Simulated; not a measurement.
# CrS2LiBi, HSE06: a self-consistent calculation at fixed positions

Program: an electronic-structure code (development build), plane waves with its own PAW datasets. The cell is a crystal's, with a point defect. It was generated, and needn't be a real material.

## Input

Lengths are in Å, energies in eV and positions fractional. Keys for the starting density, mixing and convergence are left out.

```yaml
crystal:
  lattice:
    - [1.971451, 3.468304, 0.017832]
    - [-1.96834, 3.466508, -0.007919]
    - [0.044856, 0.009969, 6.916085]
  atoms:
    - { symbol: Cr, position: [0.984965, 0.929612, 0.020957], spin: 3.0 }
    - { symbol: S, position: [0.311361, 0.259584, 0.236861], spin: 0.0 }
    - { symbol: S, position: [0.599706, 0.745704, 0.767085], spin: 0.0 }
    - { symbol: Li, position: [0.082673, 0.974589, 0.521794], spin: 0.0 }
    - { symbol: Bi, position: [0.705132, 0.557262, 0.266628], spin: 0.0 }
kpoints:
  mp_grid: { grid: [3, 3, 2], shift: [0, 0, 0] }
magnetization:
  spin_polarized: true
scf:
  occupations: { method: fermi_dirac }
hamiltonian:
  pseudopotentials: { kind: paw }
  xc: hse06
basis:
  ecutwfc: 420
```

## Result

The hybrid ran on the mesh above. Its free energy and density were then corrected to a 5×5×3 mesh, by adding the change that a PBE run showed between the two meshes.

- Free energy: -17782.8522 eV per cell, -3556.5704 eV per atom (its zero depends on the PAW datasets)
- Valence electrons: 44
- k-points at the start of the run: 10
- Spin: collinear
- Total spin moment of the cell: about 3.9 μB

Electrons near each atom are the smooth valence density's integral over a sphere (radii in Å: Cr 1.40, S 1.32, Li 1.40, Bi 1.40). The spheres may overlap, only waves up to 11 Å⁻¹ are summed, and the values aren't ionic charges. The spin moments are the program's own, from other spheres that don't overlap.

| Atom | Electrons | Spin moment, μB |
|---|---|---|
| Cr 1 | 13.03 | 3.87 |
| S 2 | 6.08 | -0.01 |
| S 3 | 5.21 | -0.11 |
| Li 4 | 2.67 | -0.01 |
| Bi 5 | 13.53 | -0.02 |

Long-wave Fourier components of the smooth valence density, as its integral over the cell times exp(-iG·r), in electrons:

| h k l | d, Å | Re | Im |
|---|---|---|---|
| 0 0 1 | 6.916 | 9.73 | -14.0 |
| 1 1 0 | 3.467 | 5.09 | -5.90 |
| 0 0 2 | 3.458 | -3.62 | -1.21 |
| 1 0 0 | 3.427 | 5.38 | 7.53 |
| 0 1 0 | 3.424 | 2.41 | 7.82 |
| 1 1 1 | 3.103 | 2.28 | 6.94 |
| 1 1 -1 | 3.096 | 10.0 | 5.60 |
| 1 0 1 | 3.086 | 11.7 | 0.93 |
| 0 1 -1 | 3.081 | 9.67 | -3.17 |
| 0 1 1 | 3.057 | 5.47 | 10.2 |
| 1 0 -1 | 3.055 | 3.96 | 1.01 |
| 1 1 2 | 2.452 | 13.8 | 7.66 |
| 1 0 2 | 2.450 | 11.0 | -8.23 |
| 0 1 -2 | 2.445 | 14.5 | 5.25 |

This state isn't known to be the ground state. A hybrid can settle in a wrong state on a partly filled d or f shell, so these values are doubtful.
